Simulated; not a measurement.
# Ca4Pd2Ge6, r2SCAN with spin-orbit coupling: a self-consistent calculation at fixed positions

Program: an electronic-structure code (development build), plane waves with its own PAW datasets. The cell is strained, with displaced atoms. It was generated, and needn't be a real material.

## Input

Lengths are in Å, energies in eV and positions fractional. Keys for the starting density, mixing and convergence are left out.

```yaml
crystal:
  lattice:
    - [4.314255, 7.491277, 0.126299]
    - [-4.377171, 7.527601, 0.073083]
    - [0.026271, 0.056827, 4.334894]
  atoms:
    - { symbol: Ca, position: [0.999016, 0.002187, 0.492538] }
    - { symbol: Ca, position: [0.503789, 0.994583, 0.001696] }
    - { symbol: Ca, position: [0.00097, 0.500555, 0.998114] }
    - { symbol: Ca, position: [0.498395, 0.502471, 0.995178] }
    - { symbol: Pd, position: [0.338478, 0.32519, 0.995439] }
    - { symbol: Pd, position: [0.664168, 0.667184, 0.00349] }
    - { symbol: Ge, position: [0.175307, 0.163714, 0.002189] }
    - { symbol: Ge, position: [0.832147, 0.329524, 0.995898] }
    - { symbol: Ge, position: [0.669004, 0.164532, 0.9966] }
    - { symbol: Ge, position: [0.832725, 0.838409, 0.015341] }
    - { symbol: Ge, position: [0.164563, 0.667178, 0.00139] }
    - { symbol: Ge, position: [0.322801, 0.837899, 0.992351] }
kpoints:
  mp_grid: { grid: [3, 3, 4], shift: [0.5, 0.0, 0.0] }
magnetization:
  noncollinear: true
  spin_orbit: true
scf:
  occupations: { method: methfessel_paxton, width: 0.2834 }
hamiltonian:
  pseudopotentials: { kind: paw_fr }
  xc: r2scan
basis:
  ecutwfc: 500
```

## Result

- Free energy: -47038.4790 eV per cell, -3919.8732 eV per atom (its zero depends on the PAW datasets)
- Energy extrapolated to zero smearing: -47038.4867 eV per cell
- Valence electrons: 160
- k-points at the start of the run: 19
- Spin: spinor wavefunctions, with every site's spin moment under 0.01 μB

Electrons near each atom are the smooth valence density's integral over a sphere (radii in Å: Ca 1.40, Pd 1.40, Ge 1.40). The spheres may overlap, only waves up to 11 Å⁻¹ are summed, and the values aren't ionic charges.

| Atom | Electrons |
|---|---|
| Ca 1 | 8.36 |
| Ca 2 | 9.18 |
| Ca 3 | 9.10 |
| Ca 4 | 9.12 |
| Pd 5 | 17.66 |
| Pd 6 | 17.64 |
| Ge 7 | 13.27 |
| Ge 8 | 13.22 |
| Ge 9 | 13.28 |
| Ge 10 | 13.26 |
| Ge 11 | 13.25 |
| Ge 12 | 13.25 |

Long-wave Fourier components of the smooth valence density, as its integral over the cell times exp(-iG·r), in electrons:

| h k l | d, Å | Re | Im |
|---|---|---|---|
| 0 1 0 | 7.550 | -1.64 | -0.35 |
| 1 1 0 | 7.507 | -3.29 | 0.54 |
| 1 0 0 | 7.494 | -4.16 | -0.21 |
| 1 2 0 | 4.353 | 6.05 | 1.16 |
| 1 -1 0 | 4.345 | 6.04 | -1.38 |
| 0 0 1 | 4.333 | 113 | -0.28 |
| 2 1 0 | 4.321 | 6.18 | 1.21 |
| 1 1 1 | 3.797 | -15.0 | 1.43 |
| 1 0 1 | 3.791 | -15.1 | -1.56 |
| 0 2 0 | 3.775 | -20.2 | -0.65 |
| 0 1 1 | 3.763 | -12.9 | -1.17 |
| 0 1 -1 | 3.754 | -15.7 | 0.85 |
| 2 2 0 | 3.754 | -18.7 | -0.72 |
| 2 0 0 | 3.747 | -21.4 | -0.22 |

This state isn't known to be the ground state.
